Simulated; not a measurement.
# Mo2Nd2S2, r2SCAN: a self-consistent calculation at fixed positions

Program: an electronic-structure code (development build), plane waves with its own PAW datasets. The cell is a known structure type with other elements put in, at an estimated volume. It was generated, and needn't be a real material.

## Input

Lengths are in Å, energies in eV and positions fractional. Keys for the starting density, mixing and convergence are left out.

```yaml
crystal:
  lattice:
    - [3.83171, 0.0, 0.0]
    - [0.0, 3.83171, 0.0]
    - [0.0, 0.0, 8.491324]
  atoms:
    - { symbol: Mo, position: [0.0, 0.0, 0.0] }
    - { symbol: Mo, position: [0.5, 0.5, 0.0] }
    - { symbol: Nd, position: [0.0, 0.5, 0.277] }
    - { symbol: Nd, position: [0.5, 0.0, 0.723] }
    - { symbol: S, position: [0.0, 0.5, 0.622] }
    - { symbol: S, position: [0.5, 0.0, 0.378] }
kpoints:
  mp_grid: { grid: [5, 5, 2], shift: [0.5, 0.5, 0.5] }
magnetization:
  spin_polarized: false
scf:
  occupations: { method: methfessel_paxton, width: 0.2395 }
hamiltonian:
  pseudopotentials: { kind: paw }
  xc: r2scan
basis:
  ecutwfc: 500
```

## Result

- Free energy: -26435.2791 eV per cell, -4405.8799 eV per atom (its zero depends on the PAW datasets)
- Energy extrapolated to zero smearing: -26435.2496 eV per cell
- Valence electrons: 68
- k-points at the start of the run: 25 (the crystal's symmetry wasn't imposed)
- Spin: not polarised

Electrons near each atom are the smooth valence density's integral over a sphere (radii in Å: Mo 1.40, Nd 1.40, S 1.32). The spheres may overlap, only waves up to 11 Å⁻¹ are summed, and the values aren't ionic charges.

| Atom | Electrons |
|---|---|
| Mo 1 | 12.74 |
| Mo 2 | 12.73 |
| Nd 3 | 11.62 |
| Nd 4 | 11.62 |
| S 5 | 5.40 |
| S 6 | 5.40 |

Long-wave Fourier components of the smooth valence density, as its integral over the cell times exp(-iG·r), in electrons:

| h k l | d, Å | Re | Im |
|---|---|---|---|
| 0 0 1 | 8.491 | 13.7 | 0.00 |
| 0 0 2 | 4.246 | 3.40 | 0.00 |
| 0 1 1 | 3.493 | 0.00 | 10.6 |
| 0 1 -1 | 3.493 | 0.01 | -10.6 |
| 1 0 1 | 3.493 | 0.01 | -10.6 |
| 1 0 -1 | 3.493 | 0.00 | 10.6 |
| 0 1 2 | 2.845 | 0.00 | 0.92 |
| 0 1 -2 | 2.845 | 0.01 | -0.92 |
| 1 0 2 | 2.845 | 0.01 | -0.92 |
| 1 0 -2 | 2.845 | 0.00 | 0.92 |
| 0 0 3 | 2.830 | 23.4 | 0.00 |
| 1 1 0 | 2.709 | -2.00 | 0.00 |
| 1 -1 0 | 2.709 | -2.00 | 0.00 |
| 1 1 1 | 2.581 | 17.4 | 0.00 |

This state isn't known to be the ground state.
